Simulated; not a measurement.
# I2O2Cl2, HSE06: a self-consistent calculation at fixed positions

Program: an electronic-structure code (development build), plane waves with its own PAW datasets. The cell is strained, with displaced atoms. It was generated, and needn't be a real material.

## Input

Lengths are in Å, energies in eV and positions fractional. Keys for the starting density, mixing and convergence are left out.

```yaml
crystal:
  lattice:
    - [4.066709, -0.000709, 0.034917]
    - [-0.000615, 3.624168, 0.023578]
    - [0.069405, 0.054076, 8.277627]
  atoms:
    - { symbol: I, position: [0.997236, 0.51177, 0.114608] }
    - { symbol: I, position: [0.472628, 0.986562, 0.880376] }
    - { symbol: O, position: [0.940251, 0.036668, 0.968796] }
    - { symbol: O, position: [0.482052, 0.504146, 0.032365] }
    - { symbol: Cl, position: [0.009834, 0.990552, 0.342449] }
    - { symbol: Cl, position: [0.485524, 0.508265, 0.654485] }
kpoints:
  mp_grid: { grid: [3, 3, 1], shift: [0, 0, 0] }
magnetization:
  spin_polarized: false
scf:
  occupations: { method: fermi_dirac, width: 0.1088 }
hamiltonian:
  pseudopotentials: { kind: paw }
  xc: hse06
basis:
  ecutwfc: 420
```

## Result

The hybrid ran on the mesh above. Its free energy and density were then corrected to a 5×5×2 mesh, by adding the change that a PBE run showed between the two meshes.

- Free energy: -18318.0640 eV per cell, -3053.0107 eV per atom (its zero depends on the PAW datasets)
- Valence electrons: 60
- k-points at the start of the run: 5
- Spin: not polarised

Electrons near each atom are the smooth valence density's integral over a sphere (radii in Å: I 1.40, O 0.95, Cl 1.28). The spheres may overlap, only waves up to 11 Å⁻¹ are summed, and the values aren't ionic charges.

| Atom | Electrons |
|---|---|
| I 1 | 15.17 |
| I 2 | 15.16 |
| O 3 | 5.73 |
| O 4 | 5.73 |
| Cl 5 | 6.21 |
| Cl 6 | 6.21 |

Long-wave Fourier components of the smooth valence density, as its integral over the cell times exp(-iG·r), in electrons:

| h k l | d, Å | Re | Im |
|---|---|---|---|
| 0 0 1 | 8.276 | 27.1 | 0.25 |
| 0 0 2 | 4.138 | 8.15 | -0.04 |
| 1 0 0 | 4.066 | -0.11 | -1.32 |
| 1 0 1 | 3.674 | 1.25 | -20.5 |
| 1 0 -1 | 3.625 | -0.94 | 20.9 |
| 0 1 0 | 3.624 | -0.12 | 1.31 |
| 0 1 1 | 3.336 | -0.11 | 9.70 |
| 0 1 -1 | 3.304 | -0.43 | -9.47 |
| 1 0 2 | 2.925 | 1.24 | -8.75 |
| 1 0 -2 | 2.876 | -0.64 | 10.8 |
| 0 0 3 | 2.759 | 2.05 | -0.41 |
| 0 1 2 | 2.744 | -0.46 | 26.4 |
| 0 1 -2 | 2.709 | -1.04 | -27.4 |
| 1 -1 0 | 2.706 | -4.88 | 1.30 |

This state isn't known to be the ground state.
